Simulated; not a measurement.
# BaMnO3, a composed functional: a self-consistent calculation at fixed positions

Program: an electronic-structure code (development build), plane waves with its own PAW datasets. The cell is a crystal's, with a point defect. It was generated, and needn't be a real material.

## Input

Lengths are in Å, energies in eV and positions fractional. Keys for the starting density, mixing and convergence are left out.

```yaml
crystal:
  lattice:
    - [0.056296, -0.011951, 3.566335]
    - [-0.042725, -4.35971, 0.014754]
    - [5.500251, 2.239258, -1.703637]
  atoms:
    - { symbol: Ba, position: [0.525991, 0.986934, 0.983452] }
    - { symbol: Mn, position: [0.823767, 0.317286, 0.62456], spin: 4.5 }
    - { symbol: O, position: [0.187674, 0.185336, 0.40513] }
    - { symbol: O, position: [0.799648, 0.804295, 0.601951] }
    - { symbol: O, position: [0.01329, 0.49118, 0.002878] }
kpoints:
  mp_grid: { grid: [3, 3, 2], shift: [0, 0, 0] }
magnetization:
  spin_polarized: true
scf:
  occupations: { method: fermi_dirac }
hamiltonian:
  pseudopotentials: { kind: paw }
  xc:
    exchange: hjs_pbesol
    correlation: pbesol
    exx: { coeff: 0.182, omega: 0.288 }
basis:
  ecutwfc: 420
```

## Result

The hybrid ran on the mesh above. Its free energy and density were then corrected to a 5×5×3 mesh, by adding the change that a PBEsol run showed between the two meshes.

- Free energy: -11442.7578 eV per cell, -2288.5516 eV per atom (its zero depends on the PAW datasets)
- Valence electrons: 43
- k-points at the start of the run: 10
- Spin: collinear
- Total spin moment of the cell: about 3.0 μB

Electrons near each atom are the smooth valence density's integral over a sphere (radii in Å: Ba 1.40, Mn 1.40, O 0.95). The spheres may overlap, only waves up to 11 Å⁻¹ are summed, and the values aren't ionic charges. The spin moments are the program's own, from other spheres that don't overlap.

| Atom | Electrons | Spin moment, μB |
|---|---|---|
| Ba 1 | 7.39 | 0.01 |
| Mn 2 | 14.11 | 3.69 |
| O 3 | 5.40 | -0.71 |
| O 4 | 5.51 | -0.27 |
| O 5 | 5.51 | -0.24 |

Long-wave Fourier components of the smooth valence density, as the integral over the cell of the density times exp(-iG·r), in electrons:

| h k l | d, Å | Re | Im |
|---|---|---|---|
| 0 0 1 | 5.504 | -5.75 | 10.0 |
| 0 1 -1 | 4.080 | -1.56 | 10.5 |
| 0 1 0 | 4.026 | -1.04 | -10.2 |
| 1 0 0 | 3.423 | 8.90 | 10.3 |
| 1 0 -1 | 3.361 | 6.76 | -9.47 |
| 0 1 -2 | 2.835 | 1.24 | -5.29 |
| 0 1 1 | 2.780 | 0.73 | 3.71 |
| 1 1 -1 | 2.769 | -8.50 | 2.38 |
| 0 0 2 | 2.752 | 9.89 | -9.44 |
| 1 -1 0 | 2.750 | -8.34 | 1.75 |
| 1 0 1 | 2.598 | -13.9 | -3.32 |
| 1 0 -2 | 2.517 | -12.4 | 4.25 |
| 1 -1 1 | 2.497 | -6.21 | -5.65 |
| 1 1 0 | 2.486 | -6.06 | -7.14 |

This state isn't known to be the ground state. The atoms' spin moments are those before the correction to the finer mesh.
